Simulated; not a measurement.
# Be2Li2P2, PBE: a self-consistent calculation at fixed positions

Program: an electronic-structure code (development build), plane waves with its own PAW datasets. The cell is a known structure type with other elements put in, at an estimated volume. It was generated, and needn't be a real material.

## Input

Lengths are in Å, energies in eV and positions fractional. Keys for the starting density, mixing and convergence are left out.

```yaml
crystal:
  lattice:
    - [3.825597, 0.0, 0.0]
    - [-1.912798, 3.313064, 0.0]
    - [0.0, 0.0, 6.206234]
  atoms:
    - { symbol: Be, position: [0.3333, 0.6667, 0.0] }
    - { symbol: Be, position: [0.6666, 0.3333, 0.5] }
    - { symbol: Li, position: [0.0, 0.0, 0.159] }
    - { symbol: Li, position: [0.0, 0.0, 0.659] }
    - { symbol: P, position: [0.3333, 0.6667, 0.391] }
    - { symbol: P, position: [0.6666, 0.3333, 0.891] }
kpoints:
  mp_grid: { grid: [5, 5, 3], shift: [0.0, 0.0, 0.5] }
magnetization:
  spin_polarized: false
scf:
  occupations: { method: fermi_dirac }
  lower_state_search: "off"
hamiltonian:
  pseudopotentials: { kind: paw }
  xc: pbe
basis:
  ecutwfc: 420
```

## Result

- Free energy: -2109.3794 eV per cell, -351.5632 eV per atom (its zero depends on the PAW datasets)
- Energy extrapolated to zero smearing: -2109.3794 eV per cell
- Valence electrons: 20
- k-points at the start of the run: 24
- Spin: not polarised

Electrons near each atom are the smooth valence density's integral over a sphere (radii in Å: Be 1.31, Li 1.40, P 1.39). The spheres may overlap, only waves up to 11 Å⁻¹ are summed, and the values aren't ionic charges.

| Atom | Electrons |
|---|---|
| Be 1 | 1.93 |
| Be 2 | 1.93 |
| Li 3 | 2.91 |
| Li 4 | 2.91 |
| P 5 | 4.61 |
| P 6 | 4.61 |

Long-wave Fourier components of the smooth valence density, as the integral over the cell of the density times exp(-iG·r), in electrons:

| h k l | d, Å | Re | Im |
|---|---|---|---|
| 1 0 0 | 3.313 | 0.97 | 0.00 |
| 1 -1 0 | 3.313 | 0.97 | 0.00 |
| 0 1 0 | 3.313 | 0.97 | 0.00 |
| 0 0 2 | 3.103 | 0.45 | 0.35 |
| 1 0 1 | 2.923 | -1.90 | 1.41 |
| 1 0 -1 | 2.923 | 1.90 | 1.42 |
| 1 -1 1 | 2.923 | 1.90 | -1.41 |
| 1 -1 -1 | 2.923 | -1.90 | -1.42 |
| 0 1 1 | 2.923 | 1.90 | -1.42 |
| 0 1 -1 | 2.923 | -1.90 | -1.42 |
| 1 0 2 | 2.265 | -1.60 | -3.56 |
| 1 0 -2 | 2.265 | -1.60 | 3.56 |
| 1 -1 2 | 2.265 | -1.60 | -3.56 |
| 1 -1 -2 | 2.265 | -1.60 | 3.56 |

This state isn't known to be the ground state.
